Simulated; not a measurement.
# Au2O2Ni, a composed functional: a self-consistent calculation at fixed positions

Program: an electronic-structure code (development build), plane waves with its own PAW datasets. The cell is a known structure type with other elements put in, then strained and with its atoms displaced. It was generated, and needn't be a real material.

## Input

Lengths are in Å, energies in eV and positions fractional. Keys for the starting density, mixing and convergence are left out.

```yaml
crystal:
  lattice:
    - [2.829017, 0.039402, 0.031613]
    - [-1.380385, 2.452009, -0.065025]
    - [-1.316039, 0.647625, 7.790691]
  atoms:
    - { symbol: Au, position: [0.208357, 0.781989, 0.643104], spin: 0.0 }
    - { symbol: Au, position: [0.780724, 0.206606, 0.355493], spin: 0.0 }
    - { symbol: O, position: [0.373388, 0.622147, 0.12483], spin: 0.0 }
    - { symbol: O, position: [0.625601, 0.376264, 0.872528], spin: 0.0 }
    - { symbol: Ni, position: [0.007632, 0.000133, 0.000175], spin: 2.0 }
kpoints:
  mp_grid: { grid: [7, 7, 3], shift: [0, 0, 0] }
magnetization:
  spin_polarized: true
scf:
  occupations: { method: fermi_dirac }
hamiltonian:
  pseudopotentials: { kind: paw }
  xc: { exchange: pbesol, correlation: pbesol, exx: { coeff: 0.25 } }
basis:
  ecutwfc: 420
```

## Result

- Free energy: -33027.7086 eV per cell, -6605.5417 eV per atom (its zero depends on the PAW datasets)
- Energy extrapolated to zero smearing: -33027.7053 eV per cell
- Valence electrons: 68
- k-points at the start of the run: 74
- Spin: collinear
- Total spin moment of the cell: about 1.2 μB

Electrons near each atom are the smooth valence density's integral over a sphere (radii in Å: Au 1.40, O 0.95, Ni 1.38). The spheres may overlap, only waves up to 11 Å⁻¹ are summed, and the values aren't ionic charges. The spin moments are the program's own, from other spheres that don't overlap.

| Atom | Electrons | Spin moment, μB |
|---|---|---|
| Au 1 | 17.93 | 0.01 |
| Au 2 | 17.93 | 0.01 |
| O 3 | 5.74 | 0.00 |
| O 4 | 5.73 | -0.01 |
| Ni 5 | 18.80 | 1.10 |

Long-wave Fourier components of the smooth valence density, as its integral over the cell times exp(-iG·r), in electrons:

| h k l | d, Å | Re | Im |
|---|---|---|---|
| 0 0 1 | 7.817 | 3.41 | -0.05 |
| 0 0 2 | 3.908 | 8.31 | -0.09 |
| 0 0 3 | 2.606 | 25.2 | 0.06 |
| 1 0 0 | 2.471 | 11.1 | -0.45 |
| 0 1 0 | 2.466 | 11.2 | 0.13 |
| 1 0 -1 | 2.431 | -4.92 | -1.07 |
| 1 -1 -1 | 2.402 | 10.4 | -0.52 |
| 0 1 1 | 2.397 | -4.92 | -0.70 |
| 1 -1 0 | 2.393 | -4.59 | -0.53 |
| 0 1 -1 | 2.309 | 15.3 | 0.37 |
| 1 0 1 | 2.288 | 15.3 | -0.23 |
| 1 -1 -2 | 2.210 | 15.1 | -0.49 |
| 1 0 -2 | 2.196 | 30.8 | -0.20 |
| 1 -1 1 | 2.189 | 30.8 | -0.46 |

This state isn't known to be the ground state.
